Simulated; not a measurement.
# Hg2Y2, a composed functional: a self-consistent calculation at fixed positions

Program: an electronic-structure code (development build), plane waves with its own PAW datasets. The cell is a known structure type with other elements put in, then strained and with its atoms displaced. It was generated, and needn't be a real material.

## Input

Lengths are in Å, energies in eV and positions fractional. Keys for the starting density, mixing and convergence are left out.

```yaml
crystal:
  lattice:
    - [0.003391, 4.220878, -0.106395]
    - [4.134682, 0.003391, -0.009095]
    - [2.082579, 2.270565, -6.190408]
  atoms:
    - { symbol: Hg, position: [0.126182, 0.11498, 0.788252] }
    - { symbol: Hg, position: [0.887468, 0.887841, 0.229854] }
    - { symbol: "Y", position: [0.294479, 0.362014, 0.391033] }
    - { symbol: "Y", position: [0.661002, 0.655606, 0.652334] }
kpoints:
  mp_grid: { grid: [5, 5, 3], shift: [0.0, 0.5, 0.0] }
magnetization:
  spin_polarized: false
scf:
  occupations: { method: fermi_dirac }
  lower_state_search: "off"
hamiltonian:
  pseudopotentials: { kind: paw }
  xc: { exchange: r2scan, correlation: pbesol }
basis:
  ecutwfc: 500
```

## Result

- Free energy: -35416.0932 eV per cell, -8854.0233 eV per atom (its zero depends on the PAW datasets)
- Energy extrapolated to zero smearing: -35416.0422 eV per cell
- Valence electrons: 62
- k-points at the start of the run: 38
- Spin: not polarised

Electrons near each atom are the smooth valence density's integral over a sphere (radii in Å: Hg 1.40, Y 1.40). The spheres may overlap, only waves up to 11 Å⁻¹ are summed, and the values aren't ionic charges.

| Atom | Electrons |
|---|---|
| Hg 1 | 18.93 |
| Hg 2 | 18.84 |
| Y 3 | 9.08 |
| Y 4 | 9.02 |

Long-wave Fourier components of the smooth valence density, as its integral over the cell times exp(-iG·r), in electrons:

| h k l | d, Å | Re | Im |
|---|---|---|---|
| 0 0 1 | 6.127 | -5.66 | 1.30 |
| 1 0 1 | 4.051 | 19.0 | -2.47 |
| 1 0 0 | 3.926 | 16.5 | -1.72 |
| 0 1 1 | 3.923 | 21.2 | -1.10 |
| 0 1 0 | 3.913 | 14.5 | 0.25 |
| 0 0 2 | 3.063 | -24.3 | 2.87 |
| 1 0 2 | 3.012 | -1.18 | 0.43 |
| 1 1 1 | 2.954 | 34.1 | -3.16 |
| 1 -1 0 | 2.950 | 34.1 | 1.06 |
| 0 1 2 | 2.912 | -3.45 | -1.32 |
| 0 1 -1 | 2.899 | -2.42 | 0.21 |
| 1 0 -1 | 2.862 | -3.96 | 2.39 |
| 1 1 2 | 2.703 | -1.88 | 0.49 |
| 1 -1 1 | 2.692 | 0.19 | -0.71 |

This state isn't known to be the ground state.
